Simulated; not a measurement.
# SbAlF5, PBE: a self-consistent calculation at fixed positions

Program: an electronic-structure code (development build), plane waves with its own PAW datasets. The cell is a known structure type with other elements put in, then strained and with its atoms displaced. It was generated, and needn't be a real material.

## Input

Lengths are in Å, energies in eV and positions fractional. Keys for the starting density, mixing and convergence are left out.

```yaml
crystal:
  lattice:
    - [0.00518, -0.020249, 3.838787]
    - [3.843608, -3.380793, 1.942455]
    - [3.802883, 3.338222, -1.931639]
  atoms:
    - { symbol: Sb, position: [0.994715, 0.02375, 0.965065] }
    - { symbol: Al, position: [0.998394, 0.515976, 0.487638] }
    - { symbol: F, position: [0.001236, 0.709194, 0.735004] }
    - { symbol: F, position: [0.010582, 0.2334, 0.259926] }
    - { symbol: F, position: [0.418982, 0.498271, 0.445949] }
    - { symbol: F, position: [0.71834, 0.767586, 0.194594] }
    - { symbol: F, position: [0.357761, 0.184325, 0.793574] }
kpoints:
  mp_grid: { grid: [5, 4, 4], shift: [0.5, 0.0, 0.0] }
magnetization:
  spin_polarized: false
scf:
  occupations: { method: fermi_dirac }
  lower_state_search: "off"
hamiltonian:
  pseudopotentials: { kind: paw }
  xc: pbe
basis:
  ecutwfc: 420
```

## Result

- Free energy: -11066.6169 eV per cell, -1580.9453 eV per atom (its zero depends on the PAW datasets)
- Energy extrapolated to zero smearing: -11066.5923 eV per cell
- Valence electrons: 53
- k-points at the start of the run: 42
- Spin: not polarised

Electrons near each atom are the smooth valence density's integral over a sphere (radii in Å: Sb 1.40, Al 1.40, F 0.96). The spheres may overlap, only waves up to 11 Å⁻¹ are summed, and the values aren't ionic charges.

| Atom | Electrons |
|---|---|
| Sb 1 | 13.18 |
| Al 2 | 4.15 |
| F 3 | 6.82 |
| F 4 | 6.79 |
| F 5 | 6.80 |
| F 6 | 6.74 |
| F 7 | 6.74 |

Long-wave Fourier components of the smooth valence density, as its integral over the cell times exp(-iG·r), in electrons:

| h k l | d, Å | Re | Im |
|---|---|---|---|
| 0 1 0 | 5.066 | 6.16 | -1.29 |
| 0 0 1 | 5.011 | 6.98 | 0.38 |
| 0 1 1 | 3.823 | 17.1 | 2.75 |
| 1 1 0 | 3.434 | 1.61 | 2.73 |
| 1 0 -1 | 3.427 | 3.15 | 2.39 |
| 0 1 -1 | 3.349 | 16.4 | -4.55 |
| 1 1 -1 | 3.346 | 13.7 | -2.77 |
| 1 0 0 | 3.316 | 11.8 | -1.80 |
| 0 2 0 | 2.533 | -5.03 | -8.19 |
| 1 2 0 | 2.527 | -6.77 | -7.83 |
| 1 -1 -1 | 2.509 | -9.95 | 2.70 |
| 1 0 -2 | 2.508 | -9.21 | -1.08 |
| 0 0 2 | 2.506 | -6.95 | 5.37 |
| 1 1 1 | 2.501 | -9.55 | -4.30 |

This state isn't known to be the ground state.
